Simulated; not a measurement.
# ThBa2Cu2S5, r2SCAN0: a self-consistent calculation at fixed positions

Program: an electronic-structure code (development build), plane waves with its own PAW datasets. The cell is strained, with displaced atoms. It was generated, and needn't be a real material.

## Input

Lengths are in Å, energies in eV and positions fractional. Keys for the starting density, mixing and convergence are left out.

```yaml
crystal:
  lattice:
    - [-0.09856, 4.057914, 0.078594]
    - [7.126335, -2.191331, 0.01117]
    - [-2.925632, 1.932811, -8.515291]
  atoms:
    - { symbol: Th, position: [0.988615, 0.978638, 0.009601] }
    - { symbol: Ba, position: [0.20665, 0.672377, 0.323105] }
    - { symbol: Ba, position: [0.830805, 0.345665, 0.688843] }
    - { symbol: Cu, position: [0.529412, 0.78566, 0.709544] }
    - { symbol: Cu, position: [0.453665, 0.184021, 0.28544] }
    - { symbol: S, position: [0.132683, 0.978229, 0.692789] }
    - { symbol: S, position: [0.826023, 0.016558, 0.306404] }
    - { symbol: S, position: [0.395122, 0.705287, 0.942122] }
    - { symbol: S, position: [0.61794, 0.287013, 0.059741] }
    - { symbol: S, position: [0.495902, 0.500323, 0.510004] }
kpoints:
  mp_grid: { grid: [3, 2, 1], shift: [0, 0, 0] }
magnetization:
  spin_polarized: false
scf:
  occupations: { method: fermi_dirac }
hamiltonian:
  pseudopotentials: { kind: paw }
  xc: r2scan0
basis:
  ecutwfc: 500
```

## Result

The hybrid ran on the mesh above. Its free energy and density were then corrected to a 5×3×2 mesh, by adding the change that an r2SCAN run showed between the two meshes.

- Free energy: -42974.7415 eV per cell, -4297.4742 eV per atom (its zero depends on the PAW datasets)
- Valence electrons: 100
- k-points at the start of the run: 4
- Spin: not polarised

Electrons near each atom are the smooth valence density's integral over a sphere (radii in Å: Th 1.40, Ba 1.40, Cu 1.40, S 1.32). The spheres may overlap, only waves up to 11 Å⁻¹ are summed, and the values aren't ionic charges.

| Atom | Electrons |
|---|---|
| Th 1 | 8.53 |
| Ba 2 | 7.33 |
| Ba 3 | 7.32 |
| Cu 4 | 18.70 |
| Cu 5 | 18.62 |
| S 6 | 5.40 |
| S 7 | 5.53 |
| S 8 | 5.52 |
| S 9 | 5.39 |
| S 10 | 5.51 |

Long-wave Fourier components of the smooth valence density, as the integral over the cell of the density times exp(-iG·r), in electrons:

| h k l | d, Å | Re | Im |
|---|---|---|---|
| 0 0 1 | 8.529 | -4.59 | -0.17 |
| 0 1 0 | 6.684 | 14.8 | 2.80 |
| 0 1 -1 | 6.366 | 34.2 | 4.50 |
| 0 1 1 | 4.584 | -19.2 | -4.78 |
| 0 1 -2 | 4.285 | -13.7 | -0.12 |
| 0 0 2 | 4.264 | -26.1 | -1.88 |
| 1 -1 1 | 3.890 | -23.7 | 0.70 |
| 1 0 0 | 3.833 | -27.0 | -1.01 |
| 1 -1 0 | 3.791 | -2.58 | 1.06 |
| 1 0 1 | 3.627 | 0.33 | 2.08 |
| 0 2 -1 | 3.527 | 26.1 | 4.58 |
| 1 0 -1 | 3.379 | 15.3 | 0.41 |
| 0 2 0 | 3.342 | -19.4 | -3.01 |
| 1 -1 2 | 3.332 | 16.5 | -2.17 |

This state isn't known to be the ground state.
